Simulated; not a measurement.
# Cr3Sb2, HSE06: a self-consistent calculation at fixed positions

Program: an electronic-structure code (development build), plane waves with its own PAW datasets. The cell is a known structure type with other elements put in, at an estimated volume. It was generated, and needn't be a real material.

## Input

Lengths are in Å, energies in eV and positions fractional. Keys for the starting density, mixing and convergence are left out.

```yaml
crystal:
  lattice:
    - [2.184321, 3.783352, 0.0]
    - [-2.184321, 3.783352, 0.0]
    - [0.0, 0.0, 6.905952]
  atoms:
    - { symbol: Cr, position: [0.0, 0.0, 0.0], spin: 3.0 }
    - { symbol: Sb, position: [0.3333, 0.3334, 0.235] }
    - { symbol: Sb, position: [0.6667, 0.6666, 0.765] }
    - { symbol: Cr, position: [0.3333, 0.3334, 0.63], spin: 3.0 }
    - { symbol: Cr, position: [0.6667, 0.6666, 0.37], spin: 3.0 }
kpoints:
  mp_grid: { grid: [3, 3, 2], shift: [0, 0, 0] }
magnetization:
  spin_polarized: true
scf:
  occupations: { method: fermi_dirac }
hamiltonian:
  pseudopotentials: { kind: paw }
  xc: hse06
basis:
  ecutwfc: 420
```

## Result

The hybrid ran on the mesh above. Its free energy and density were then corrected to a 5×5×3 mesh, by adding the change that a PBE run showed between the two meshes.

- Free energy: -23107.4572 eV per cell, -4621.4914 eV per atom (its zero depends on the PAW datasets)
- Valence electrons: 72
- k-points at the start of the run: 8
- Spin: collinear
- Total spin moment of the cell: about 11.9 μB

Electrons near each atom are the smooth valence density's integral over a sphere (radii in Å: Cr 1.40, Sb 1.40). The spheres may overlap, only waves up to 11 Å⁻¹ are summed, and the values aren't ionic charges. The spin moments are the program's own, from other spheres that don't overlap.

| Atom | Electrons | Spin moment, μB |
|---|---|---|
| Cr 1 | 12.85 | 4.05 |
| Sb 2 | 13.30 | -0.27 |
| Sb 3 | 13.30 | -0.27 |
| Cr 4 | 13.13 | 3.79 |
| Cr 5 | 13.13 | 3.79 |

Long-wave Fourier components of the smooth valence density, as its integral over the cell times exp(-iG·r), in electrons:

| h k l | d, Å | Re | Im |
|---|---|---|---|
| 0 0 1 | 6.906 | -2.23 | 0.00 |
| 0 1 0 | 3.783 | -10.6 | 0.00 |
| 1 1 0 | 3.783 | -10.5 | 0.00 |
| 1 0 0 | 3.783 | -10.5 | 0.00 |
| 0 0 2 | 3.453 | -10.6 | 0.00 |
| 0 1 1 | 3.318 | 11.9 | 0.00 |
| 0 1 -1 | 3.318 | 19.9 | 0.00 |
| 1 1 1 | 3.318 | 19.9 | 0.00 |
| 1 1 -1 | 3.318 | 11.9 | 0.00 |
| 1 0 1 | 3.318 | 11.9 | 0.00 |
| 1 0 -1 | 3.318 | 19.9 | 0.00 |
| 0 1 2 | 2.550 | -0.52 | 0.00 |
| 0 1 -2 | 2.550 | 33.4 | 0.00 |
| 1 0 2 | 2.550 | -0.53 | 0.00 |

This state isn't known to be the ground state.
